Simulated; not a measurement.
# Si3Rh3Dy3, PBE +U: a self-consistent calculation at fixed positions

Program: an electronic-structure code (development build), plane waves with its own PAW datasets. The cell is a known structure type with other elements put in, at an estimated volume. It was generated, and needn't be a real material.

## Input

Lengths are in Å, energies in eV and positions fractional. Keys for the starting density, mixing and convergence are left out.

```yaml
crystal:
  lattice:
    - [7.14112201, 0.0, 0.0]
    - [-3.57056101, 6.18439363, 0.0]
    - [0.0, 0.0, 3.71013373]
  atoms:
    - { symbol: Si, position: [0.245, 0.0, 0.0] }
    - { symbol: Si, position: [0.755, 0.755, 0.0] }
    - { symbol: Si, position: [0.0, 0.245, 0.0] }
    - { symbol: Rh, position: [0.0, 0.0, 0.5] }
    - { symbol: Rh, position: [0.3333, 0.6667, 0.0] }
    - { symbol: Rh, position: [0.6667, 0.3333, 0.0] }
    - { symbol: Dy, position: [0.585, 0.0, 0.5] }
    - { symbol: Dy, position: [0.415, 0.415, 0.5] }
    - { symbol: Dy, position: [0.0, 0.585, 0.5] }
kpoints:
  mp_grid: { grid: [3, 3, 5], shift: [0.0, 0.0, 0.0] }
magnetization:
  spin_polarized: true
scf:
  occupations: { method: fermi_dirac }
hamiltonian:
  pseudopotentials: { kind: paw }
  xc: pbe
  hubbard:
    projectors: all-electron-ortho-atomic
    sites: [{ species: Dy, l: f, u_eff: 7.21 }]
basis:
  ecutwfc: 420
```

## Result

- Free energy: -52938.1716 eV per cell, -5882.0191 eV per atom (its zero depends on the PAW datasets)
- Energy extrapolated to zero smearing: -52938.0874 eV per cell
- Valence electrons: 123
- k-points at the start of the run: 23 (the crystal's symmetry wasn't imposed)
- Spin: collinear
- Total spin moment of the cell: about 15.3 μB

Electrons near each atom are the smooth valence density's integral over a sphere (radii in Å: Si 1.40, Rh 1.40, Dy 1.40). The spheres may overlap, only waves up to 11 Å⁻¹ are summed, and the values aren't ionic charges. The spin moments are the program's own, from other spheres that don't overlap.

| Atom | Electrons | Spin moment, μB |
|---|---|---|
| Si 1 | 3.34 | -0.01 |
| Si 2 | 3.35 | -0.01 |
| Si 3 | 3.34 | -0.01 |
| Rh 4 | 16.51 | -0.01 |
| Rh 5 | 16.41 | -0.05 |
| Rh 6 | 16.41 | -0.05 |
| Dy 7 | 17.87 | 5.04 |
| Dy 8 | 17.87 | 5.04 |
| Dy 9 | 17.87 | 5.04 |

Long-wave Fourier components of the smooth valence density, as its integral over the cell times exp(-iG·r), in electrons:

| h k l | d, Å | Re | Im |
|---|---|---|---|
| 0 1 0 | 6.184 | -9.44 | 0.00 |
| 1 -1 0 | 6.184 | -9.46 | 0.00 |
| 1 0 0 | 6.184 | -9.44 | 0.00 |
| 0 0 1 | 3.710 | -25.1 | 0.00 |
| 1 -2 0 | 3.571 | 17.7 | 23.4 |
| 1 1 0 | 3.571 | 17.7 | 23.4 |
| 2 -1 0 | 3.571 | 17.7 | -23.4 |
| 0 1 1 | 3.182 | -11.9 | 0.00 |
| 0 1 -1 | 3.182 | -11.9 | 0.00 |
| 1 -1 1 | 3.182 | -11.9 | 0.00 |
| 1 -1 -1 | 3.182 | -11.9 | 0.00 |
| 1 0 1 | 3.182 | -11.9 | 0.00 |
| 1 0 -1 | 3.182 | -11.9 | 0.00 |
| 0 2 0 | 3.092 | 23.9 | 0.00 |

This state isn't known to be the ground state. An open f shell has many self-consistent states, and a run often ends in a higher one.
